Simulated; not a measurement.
# Co6Gd2Ga4, PBE: a self-consistent calculation at fixed positions

Program: an electronic-structure code (development build), plane waves with its own PAW datasets. The cell is a known structure type with other elements put in, at an estimated volume. It was generated, and needn't be a real material.

## Input

Lengths are in Å, energies in eV and positions fractional. Keys for the starting density, mixing and convergence are left out.

```yaml
crystal:
  lattice:
    - [5.36800204, 0.0, 0.0]
    - [-2.68400102, 4.64883051, 0.0]
    - [0.0, 0.0, 7.50448368]
  atoms:
    - { symbol: Co, position: [0.5, 0.0, 0.25] }
    - { symbol: Co, position: [0.5, 0.0, 0.75] }
    - { symbol: Co, position: [0.5, 0.5, 0.25] }
    - { symbol: Co, position: [0.5, 0.5, 0.75] }
    - { symbol: Co, position: [0.0, 0.5, 0.25] }
    - { symbol: Co, position: [0.0, 0.5, 0.75] }
    - { symbol: Gd, position: [0.0, 0.0, 0.0] }
    - { symbol: Gd, position: [0.0, 0.0, 0.5] }
    - { symbol: Ga, position: [0.3333, 0.6667, 0.0] }
    - { symbol: Ga, position: [0.3333, 0.6667, 0.5] }
    - { symbol: Ga, position: [0.6666, 0.3333, 0.0] }
    - { symbol: Ga, position: [0.6666, 0.3333, 0.5] }
kpoints:
  mp_grid: { grid: [4, 4, 3], shift: [0.0, 0.0, 0.5] }
magnetization:
  spin_polarized: true
scf:
  occupations: { method: cold, width: 0.0412 }
hamiltonian:
  pseudopotentials: { kind: paw }
  xc: pbe
basis:
  ecutwfc: 420
```

## Result

- Free energy: -64557.5035 eV per cell, -5379.7920 eV per atom (its zero depends on the PAW datasets)
- Energy extrapolated to zero smearing: -64557.5028 eV per cell
- Valence electrons: 190
- k-points at the start of the run: 14
- Spin: collinear
- Total spin moment of the cell: about 11.9 μB

Electrons near each atom are the smooth valence density's integral over a sphere (radii in Å: Co 1.39, Gd 1.40, Ga 1.40). The spheres may overlap, only waves up to 11 Å⁻¹ are summed, and the values aren't ionic charges. The spin moments are the program's own, from other spheres that don't overlap.

| Atom | Electrons | Spin moment, μB |
|---|---|---|
| Co 1 | 16.74 | -0.51 |
| Co 2 | 16.74 | -0.51 |
| Co 3 | 16.74 | -0.51 |
| Co 4 | 16.74 | -0.51 |
| Co 5 | 16.74 | -0.51 |
| Co 6 | 16.74 | -0.51 |
| Gd 7 | 15.75 | 7.07 |
| Gd 8 | 15.75 | 7.07 |
| Ga 9 | 12.49 | 0.02 |
| Ga 10 | 12.49 | 0.02 |
| Ga 11 | 12.49 | 0.02 |
| Ga 12 | 12.49 | 0.02 |

Long-wave Fourier components of the smooth valence density, as its integral over the cell times exp(-iG·r), in electrons:

| h k l | d, Å | Re | Im |
|---|---|---|---|
| 0 1 0 | 4.649 | -24.0 | 0.00 |
| 1 0 0 | 4.649 | -24.0 | -0.01 |
| 1 -1 0 | 4.649 | -24.0 | -0.01 |
| 0 0 2 | 3.752 | -18.5 | 0.00 |
| 0 1 2 | 2.920 | 27.2 | 0.00 |
| 0 1 -2 | 2.920 | 27.2 | 0.00 |
| 1 0 2 | 2.920 | 27.2 | -0.01 |
| 1 0 -2 | 2.920 | 27.2 | -0.01 |
| 1 -1 2 | 2.920 | 27.2 | -0.01 |
| 1 -1 -2 | 2.920 | 27.2 | -0.01 |
| 1 1 0 | 2.684 | 28.9 | 0.01 |
| 1 -2 0 | 2.684 | 28.9 | 0.01 |
| 2 -1 0 | 2.684 | 28.9 | 0.02 |
| 0 2 0 | 2.324 | 65.0 | 0.00 |

This state isn't known to be the ground state.
